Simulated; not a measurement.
# Tl4S4, a composed functional: a self-consistent calculation at fixed positions

Program: an electronic-structure code (development build), plane waves with its own PAW datasets. The cell is a crystal's, with a point defect. It was generated, and needn't be a real material.

## Input

Lengths are in Å, energies in eV and positions fractional. Keys for the starting density, mixing and convergence are left out.

```yaml
crystal:
  lattice:
    - [6.22202, -0.059702, -0.084295]
    - [-0.371846, 6.298344, 0.30773]
    - [-1.437195, -1.581323, 6.145978]
  atoms:
    - { symbol: Tl, position: [0.181391, 0.110099, 0.302378] }
    - { symbol: Tl, position: [0.773054, 0.926956, 0.717231] }
    - { symbol: S, position: [0.643537, 0.76839, 0.165199] }
    - { symbol: Tl, position: [0.339565, 0.254161, 0.858001] }
    - { symbol: Tl, position: [0.85163, 0.281304, 0.018171] }
    - { symbol: S, position: [0.135763, 0.737333, 0.972123] }
    - { symbol: S, position: [0.286718, 0.649557, 0.456237] }
    - { symbol: S, position: [0.738182, 0.368384, 0.569768] }
kpoints:
  mp_grid: { grid: [2, 2, 2], shift: [0, 0, 0] }
magnetization:
  spin_polarized: false
scf:
  occupations: { method: fermi_dirac, width: 0.0496 }
hamiltonian:
  pseudopotentials: { kind: paw }
  xc:
    exchange: pbe
    correlation: pbe
    exx: [{ coeff: 0.182, omega: 0.595 }, { coeff: 0.069 }]
basis:
  ecutwfc: 420
```

## Result

The hybrid ran on the mesh above. Its free energy and density were then corrected to a 3×3×3 mesh, by adding the change that a PBE run showed between the two meshes.

- Free energy: -49387.7253 eV per cell, -6173.4657 eV per atom (its zero depends on the PAW datasets)
- Valence electrons: 76
- k-points at the start of the run: 8
- Spin: not polarised

Electrons near each atom are the smooth valence density's integral over a sphere (radii in Å: Tl 1.40, S 1.32). The spheres may overlap, only waves up to 11 Å⁻¹ are summed, and the values aren't ionic charges.

| Atom | Electrons |
|---|---|
| Tl 1 | 11.18 |
| Tl 2 | 11.19 |
| S 3 | 4.87 |
| Tl 4 | 11.12 |
| Tl 5 | 11.29 |
| S 6 | 4.93 |
| S 7 | 4.86 |
| S 8 | 4.96 |

Long-wave Fourier components of the smooth valence density, as its integral over the cell times exp(-iG·r), in electrons:

| h k l | d, Å | Re | Im |
|---|---|---|---|
| 0 0 1 | 6.196 | 9.89 | 4.87 |
| 0 1 0 | 6.168 | 9.49 | -13.3 |
| 1 0 0 | 6.013 | 5.40 | 0.82 |
| 1 0 -1 | 4.978 | 14.0 | 6.54 |
| 0 1 -1 | 4.903 | -2.83 | -8.89 |
| 1 -1 0 | 4.580 | 7.45 | 3.54 |
| 1 1 0 | 4.074 | -0.42 | -2.04 |
| 1 1 -1 | 4.010 | 19.0 | 3.19 |
| 0 1 1 | 3.981 | 0.09 | -7.39 |
| 1 0 1 | 3.861 | -5.76 | -1.91 |
| 1 -1 -1 | 3.750 | -1.33 | -1.21 |
| 1 -1 1 | 3.620 | -5.52 | 0.54 |
| 0 0 2 | 3.098 | -1.48 | 4.89 |
| 1 0 -2 | 3.084 | -16.4 | 3.37 |

This state isn't known to be the ground state.
